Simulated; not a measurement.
# Se4Al2Cu2, B3LYP: a self-consistent calculation at fixed positions

Program: an electronic-structure code (development build), plane waves with its own PAW datasets. The cell is a known structure type with other elements put in, at an estimated volume. It was generated, and needn't be a real material.

## Input

Lengths are in Å, energies in eV and positions fractional. Keys for the starting density, mixing and convergence are left out.

```yaml
crystal:
  lattice:
    - [0.0, 5.57098, 0.0]
    - [5.57098, 0.0, 0.0]
    - [2.78549, 2.78549, -5.464007]
  atoms:
    - { symbol: Se, position: [0.375, 0.395, 0.75] }
    - { symbol: Se, position: [0.605, 0.125, 0.25] }
    - { symbol: Se, position: [0.875, 0.855, 0.75] }
    - { symbol: Se, position: [0.145, 0.625, 0.25] }
    - { symbol: Al, position: [0.5, 0.5, 0.0] }
    - { symbol: Al, position: [0.25, 0.75, 0.5] }
    - { symbol: Cu, position: [0.0, 0.0, 0.0] }
    - { symbol: Cu, position: [0.75, 0.25, 0.5] }
kpoints:
  mp_grid: { grid: [2, 2, 2], shift: [0, 0, 0] }
magnetization:
  spin_polarized: false
scf:
  occupations: { method: methfessel_paxton, width: 0.0197 }
hamiltonian:
  pseudopotentials: { kind: paw }
  xc: b3lyp
basis:
  ecutwfc: 420
```

## Result

The hybrid ran on the mesh above. Its free energy and density were then corrected to a 4×4×4 mesh, by adding the change that a BLYP run showed between the two meshes.

- Free energy: -36270.0029 eV per cell, -4533.7504 eV per atom (its zero depends on the PAW datasets)
- Valence electrons: 108
- k-points at the start of the run: 4
- Spin: not polarised

Electrons near each atom are the smooth valence density's integral over a sphere (radii in Å: Se 1.40, Al 1.40, Cu 1.40). The spheres may overlap, only waves up to 11 Å⁻¹ are summed, and the values aren't ionic charges.

| Atom | Electrons |
|---|---|
| Se 1 | 15.33 |
| Se 2 | 15.33 |
| Se 3 | 15.33 |
| Se 4 | 15.33 |
| Al 5 | 2.45 |
| Al 6 | 2.45 |
| Cu 7 | 18.53 |
| Cu 8 | 18.53 |

Long-wave Fourier components of the smooth valence density, as its integral over the cell times exp(-iG·r), in electrons:

| h k l | d, Å | Re | Im |
|---|---|---|---|
| 0 1 0 | 4.963 | 13.1 | -13.1 |
| 0 1 1 | 4.963 | 13.1 | 13.1 |
| 1 0 0 | 4.963 | 13.1 | 13.1 |
| 1 0 1 | 4.963 | 13.1 | -13.1 |
| 1 1 0 | 3.195 | 31.3 | 45.2 |
| 1 1 2 | 3.195 | 31.3 | -45.2 |
| 1 -1 1 | 3.195 | 31.3 | 45.2 |
| 1 -1 -1 | 3.195 | 31.3 | -45.2 |
| 0 1 2 | 3.049 | 16.3 | -16.3 |
| 0 1 -1 | 3.049 | 16.3 | 16.3 |
| 1 0 2 | 3.049 | 16.3 | 16.3 |
| 1 0 -1 | 3.049 | 16.3 | -16.3 |
| 0 2 1 | 2.785 | -11.9 | 0.00 |
| 2 0 1 | 2.785 | -11.9 | 0.00 |

This state isn't known to be the ground state.
